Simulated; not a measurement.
# Pd3La, a composed functional: a self-consistent calculation at fixed positions

Program: an electronic-structure code (development build), plane waves with its own PAW datasets. The cell is a known structure type with other elements put in, at an estimated volume. It was generated, and needn't be a real material.

## Input

Lengths are in Å, energies in eV and positions fractional. Keys for the starting density, mixing and convergence are left out.

```yaml
crystal:
  lattice:
    - [0.0, 4.200065, 0.0]
    - [4.200065, 0.0, 0.0]
    - [2.100032, 2.100032, -4.318056]
  atoms:
    - { symbol: Pd, position: [0.75, 0.25, 0.5] }
    - { symbol: Pd, position: [0.25, 0.75, 0.5] }
    - { symbol: La, position: [0.0, 0.0, 0.0] }
    - { symbol: Pd, position: [0.5, 0.5, 0.0] }
kpoints:
  mp_grid: { grid: [3, 3, 3], shift: [0, 0, 0] }
magnetization:
  spin_polarized: false
scf:
  occupations: { method: fermi_dirac, width: 0.0679 }
hamiltonian:
  pseudopotentials: { kind: paw }
  xc: { preset: r2scan0, exx: 0.207 }
basis:
  ecutwfc: 500
```

## Result

The hybrid ran on the mesh above. Its free energy and density were then corrected to a 5×5×4 mesh, by adding the change that an r2SCAN run showed between the two meshes.

- Free energy: -27221.9948 eV per cell, -6805.4987 eV per atom (its zero depends on the PAW datasets)
- Valence electrons: 65
- k-points at the start of the run: 6
- Spin: not polarised

Electrons near each atom are the smooth valence density's integral over a sphere (radii in Å: Pd 1.40, La 1.40). The spheres may overlap, only waves up to 11 Å⁻¹ are summed, and the values aren't ionic charges.

| Atom | Electrons |
|---|---|
| Pd 1 | 17.33 |
| Pd 2 | 17.33 |
| La 3 | 8.28 |
| Pd 4 | 17.36 |

Long-wave Fourier components of the smooth valence density, as its integral over the cell times exp(-iG·r), in electrons:

| h k l | d, Å | Re | Im |
|---|---|---|---|
| 0 0 1 | 4.318 | -8.23 | 0.00 |
| 0 1 1 | 3.777 | -8.10 | 0.00 |
| 1 0 1 | 3.777 | -8.10 | 0.00 |
| 0 1 0 | 3.777 | -8.10 | 0.00 |
| 1 0 0 | 3.777 | -8.10 | 0.00 |
| 1 1 1 | 2.970 | -7.65 | 0.00 |
| 1 -1 0 | 2.970 | -7.65 | 0.00 |
| 1 1 2 | 2.447 | 31.6 | 0.00 |
| 1 1 0 | 2.447 | 31.6 | 0.00 |
| 1 -1 1 | 2.447 | 31.6 | 0.00 |
| 1 -1 -1 | 2.447 | 31.6 | 0.00 |
| 0 1 2 | 2.374 | -6.95 | 0.00 |
| 1 0 2 | 2.374 | -6.95 | 0.00 |
| 0 1 -1 | 2.374 | -6.95 | 0.00 |

This state isn't known to be the ground state.
